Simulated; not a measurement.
# Mn4Pt2Sb4Ir2, PBE: a self-consistent calculation at fixed positions

Program: an electronic-structure code (development build), plane waves with its own PAW datasets. The cell is a stack of two films. It was generated, and needn't be a real material.

## Input

Lengths are in Å, energies in eV and positions fractional. Keys for the starting density, mixing and convergence are left out.

```yaml
crystal:
  lattice:
    - [4.372943, 0.009262, -0.096641]
    - [2.194492, 3.833059, -0.047861]
    - [-0.328983, 0.001806, 15.909522]
  atoms:
    - { symbol: Mn, position: [0.069382, 0.911264, 0.119467] }
    - { symbol: Mn, position: [0.409497, 0.153196, 0.373069] }
    - { symbol: Pt, position: [0.418248, 0.150954, 0.175738] }
    - { symbol: Pt, position: [0.760597, 0.536957, 0.442014] }
    - { symbol: Sb, position: [0.808822, 0.503938, 0.069428] }
    - { symbol: Sb, position: [0.140309, 0.821502, 0.314981] }
    - { symbol: Sb, position: [0.543613, 0.345636, 0.582805] }
    - { symbol: Sb, position: [0.879688, 0.704313, 0.825613] }
    - { symbol: Ir, position: [0.850859, 0.641333, 0.645511] }
    - { symbol: Ir, position: [0.166312, 0.053589, 0.860314] }
    - { symbol: Mn, position: [0.168718, 0.008183, 0.707827] }
    - { symbol: Mn, position: [0.51581, 0.341221, 0.947148] }
kpoints:
  mp_grid: { grid: [5, 5, 2], shift: [0.0, 0.0, 0.0] }
magnetization:
  spin_polarized: false
scf:
  occupations: { method: fermi_dirac }
  lower_state_search: "off"
hamiltonian:
  pseudopotentials: { kind: paw }
  xc: pbe
basis:
  ecutwfc: 420
```

## Result

- Free energy: -90441.8778 eV per cell, -7536.8232 eV per atom (its zero depends on the PAW datasets)
- Energy extrapolated to zero smearing: -90441.4350 eV per cell
- Valence electrons: 190
- k-points at the start of the run: 26
- Spin: not polarised

Electrons near each atom are the smooth valence density's integral over a sphere (radii in Å: Mn 1.40, Pt 1.40, Sb 1.40, Ir 1.40). The spheres may overlap, only waves up to 11 Å⁻¹ are summed, and the values aren't ionic charges.

| Atom | Electrons |
|---|---|
| Mn 1 | 14.58 |
| Mn 2 | 14.35 |
| Pt 3 | 16.83 |
| Pt 4 | 16.75 |
| Sb 5 | 13.22 |
| Sb 6 | 13.03 |
| Sb 7 | 13.13 |
| Sb 8 | 13.25 |
| Ir 9 | 15.92 |
| Ir 10 | 16.06 |
| Mn 11 | 14.33 |
| Mn 12 | 14.09 |

Long-wave Fourier components of the smooth valence density, as its integral over the cell times exp(-iG·r), in electrons:

| h k l | d, Å | Re | Im |
|---|---|---|---|
| 0 0 1 | 15.898 | 3.95 | 3.03 |
| 0 0 2 | 7.949 | -6.37 | -1.62 |
| 0 0 3 | 5.300 | -0.89 | -13.0 |
| 0 0 4 | 3.975 | -51.0 | 6.51 |
| 0 1 0 | 3.828 | 5.93 | -5.02 |
| 1 1 0 | 3.802 | -6.89 | -10.2 |
| 1 0 0 | 3.788 | 5.58 | -2.72 |
| 1 1 -1 | 3.729 | -1.45 | 3.31 |
| 0 1 1 | 3.722 | 5.62 | -12.2 |
| 0 1 -1 | 3.722 | 20.2 | 2.12 |
| 1 0 -1 | 3.717 | 18.8 | -25.3 |
| 1 1 1 | 3.667 | 21.2 | 2.75 |
| 1 0 1 | 3.655 | -1.37 | 5.51 |
| 1 1 -2 | 3.481 | 6.93 | 2.59 |

This state isn't known to be the ground state.
